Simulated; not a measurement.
# Se8PbZr6, a composed functional: a self-consistent calculation at fixed positions

Program: an electronic-structure code (development build), plane waves with its own PAW datasets. The cell is a known structure type with other elements put in, at an estimated volume. It was generated, and needn't be a real material.

## Input

Lengths are in Å, energies in eV and positions fractional. Keys for the starting density, mixing and convergence are left out.

```yaml
crystal:
  lattice:
    - [4.846849, 2.798325, 4.019544]
    - [-4.846849, 2.798325, 4.019544]
    - [0.0, -5.596661, 4.019544]
  atoms:
    - { symbol: Se, position: [0.243, 0.243, 0.243] }
    - { symbol: Se, position: [0.757, 0.757, 0.757] }
    - { symbol: Se, position: [0.3827, 0.1233, 0.7435] }
    - { symbol: Se, position: [0.7435, 0.3827, 0.1233] }
    - { symbol: Se, position: [0.1233, 0.7435, 0.3827] }
    - { symbol: Se, position: [0.6173, 0.8767, 0.2565] }
    - { symbol: Se, position: [0.2565, 0.6173, 0.8767] }
    - { symbol: Se, position: [0.8767, 0.2565, 0.6173] }
    - { symbol: Pb, position: [0.0, 0.0, 0.0] }
    - { symbol: Zr, position: [0.228, 0.4144, 0.5627] }
    - { symbol: Zr, position: [0.5627, 0.228, 0.4144] }
    - { symbol: Zr, position: [0.4144, 0.5627, 0.228] }
    - { symbol: Zr, position: [0.772, 0.5856, 0.4373] }
    - { symbol: Zr, position: [0.4373, 0.772, 0.5856] }
    - { symbol: Zr, position: [0.5856, 0.4373, 0.772] }
kpoints:
  mp_grid: { grid: [3, 3, 3], shift: [0.5, 0.5, 0.5] }
magnetization:
  spin_polarized: false
scf:
  occupations: { method: fermi_dirac }
  lower_state_search: "off"
hamiltonian:
  pseudopotentials: { kind: paw }
  xc:
    exchange: { pbe: { weight: 1.0, kappa: 1.115, mu: 0.1758 } }
    correlation: { pbe: { weight: 1.0, beta: 0.0488 } }
basis:
  ecutwfc: 420
```

## Result

- Free energy: -80480.8683 eV per cell, -5365.3912 eV per atom (its zero depends on the PAW datasets)
- Energy extrapolated to zero smearing: -80480.6891 eV per cell
- Valence electrons: 214
- k-points at the start of the run: 6
- Spin: not polarised

Electrons near each atom are the smooth valence density's integral over a sphere (radii in Å: Se 1.40, Pb 1.40, Zr 1.40). The spheres may overlap, only waves up to 11 Å⁻¹ are summed, and the values aren't ionic charges.

| Atom | Electrons |
|---|---|
| Se 1 | 15.36 |
| Se 2 | 15.36 |
| Se 3 | 15.30 |
| Se 4 | 15.30 |
| Se 5 | 15.30 |
| Se 6 | 15.30 |
| Se 7 | 15.30 |
| Se 8 | 15.30 |
| Pb 9 | 11.83 |
| Zr 10 | 10.55 |
| Zr 11 | 10.55 |
| Zr 12 | 10.55 |
| Zr 13 | 10.55 |
| Zr 14 | 10.55 |
| Zr 15 | 10.55 |

Long-wave Fourier components of the smooth valence density, as its integral over the cell times exp(-iG·r), in electrons:

| h k l | d, Å | Re | Im |
|---|---|---|---|
| 0 1 0 | 6.890 | -22.5 | 0.00 |
| 1 0 0 | 6.890 | -22.5 | 0.00 |
| 0 0 1 | 6.890 | -22.5 | 0.00 |
| 0 1 1 | 4.897 | 4.65 | 0.00 |
| 1 0 1 | 4.897 | 4.65 | 0.00 |
| 1 1 0 | 4.897 | 4.65 | 0.00 |
| 1 -1 0 | 4.847 | 7.58 | 0.00 |
| 1 0 -1 | 4.847 | 7.58 | 0.00 |
| 0 1 -1 | 4.847 | 7.58 | 0.00 |
| 1 1 1 | 4.019 | 19.2 | 0.00 |
| 1 -1 -1 | 3.964 | 14.8 | 0.00 |
| 1 -1 1 | 3.964 | 14.8 | 0.00 |
| 1 1 -1 | 3.964 | 14.8 | 0.00 |
| 0 2 0 | 3.445 | -32.7 | 0.00 |

This state isn't known to be the ground state.
